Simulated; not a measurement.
# BiBCl6, PBEsol: a self-consistent calculation at fixed positions

Program: an electronic-structure code (development build), plane waves with its own PAW datasets. The cell is a known structure type with other elements put in, at an estimated volume. It was generated, and needn't be a real material.

## Input

Lengths are in Å, energies in eV and positions fractional. Keys for the starting density, mixing and convergence are left out.

```yaml
crystal:
  lattice:
    - [4.275678, 2.468561, 2.915877]
    - [-4.275678, 2.468561, 2.915877]
    - [0.0, -4.937133, 2.915877]
  atoms:
    - { symbol: Bi, position: [0.0, 0.0, 0.0] }
    - { symbol: B, position: [0.5, 0.5, 0.5] }
    - { symbol: Cl, position: [0.716, 0.789, 0.103] }
    - { symbol: Cl, position: [0.103, 0.716, 0.789] }
    - { symbol: Cl, position: [0.789, 0.103, 0.716] }
    - { symbol: Cl, position: [0.284, 0.211, 0.897] }
    - { symbol: Cl, position: [0.897, 0.284, 0.211] }
    - { symbol: Cl, position: [0.211, 0.897, 0.284] }
kpoints:
  mp_grid: { grid: [3, 3, 3], shift: [0.0, 0.0, 0.0] }
magnetization:
  spin_polarized: false
scf:
  occupations: { method: fermi_dirac }
  lower_state_search: "off"
hamiltonian:
  pseudopotentials: { kind: paw }
  xc: pbesol
basis:
  ecutwfc: 420
```

## Result

- Free energy: -18748.0206 eV per cell, -2343.5026 eV per atom (its zero depends on the PAW datasets)
- Energy extrapolated to zero smearing: -18748.0193 eV per cell
- Valence electrons: 60
- k-points at the start of the run: 6
- Spin: not polarised

Electrons near each atom are the smooth valence density's integral over a sphere (radii in Å: Bi 1.40, B 1.15, Cl 1.28). The spheres may overlap, only waves up to 11 Å⁻¹ are summed, and the values aren't ionic charges.

| Atom | Electrons |
|---|---|
| Bi 1 | 14.72 |
| B 2 | 1.65 |
| Cl 3 | 6.52 |
| Cl 4 | 6.52 |
| Cl 5 | 6.52 |
| Cl 6 | 6.52 |
| Cl 7 | 6.52 |
| Cl 8 | 6.52 |

Long-wave Fourier components of the smooth valence density, as its integral over the cell times exp(-iG·r), in electrons:

| h k l | d, Å | Re | Im |
|---|---|---|---|
| 0 0 1 | 5.652 | 19.6 | 0.00 |
| 0 1 0 | 5.652 | 19.6 | 0.00 |
| 1 0 0 | 5.652 | 19.6 | 0.00 |
| 0 1 -1 | 4.276 | 9.42 | 0.00 |
| 1 0 -1 | 4.276 | 9.42 | 0.00 |
| 1 -1 0 | 4.276 | 9.42 | 0.00 |
| 0 1 1 | 3.766 | 12.6 | 0.00 |
| 1 0 1 | 3.766 | 12.6 | 0.00 |
| 1 1 0 | 3.766 | 12.6 | 0.00 |
| 1 1 -1 | 3.410 | 12.5 | 0.00 |
| 1 -1 1 | 3.410 | 12.5 | 0.00 |
| 1 -1 -1 | 3.410 | 12.5 | 0.00 |
| 1 1 1 | 2.916 | -8.94 | 0.00 |
| 0 0 2 | 2.826 | -1.53 | 0.00 |

This state isn't known to be the ground state.
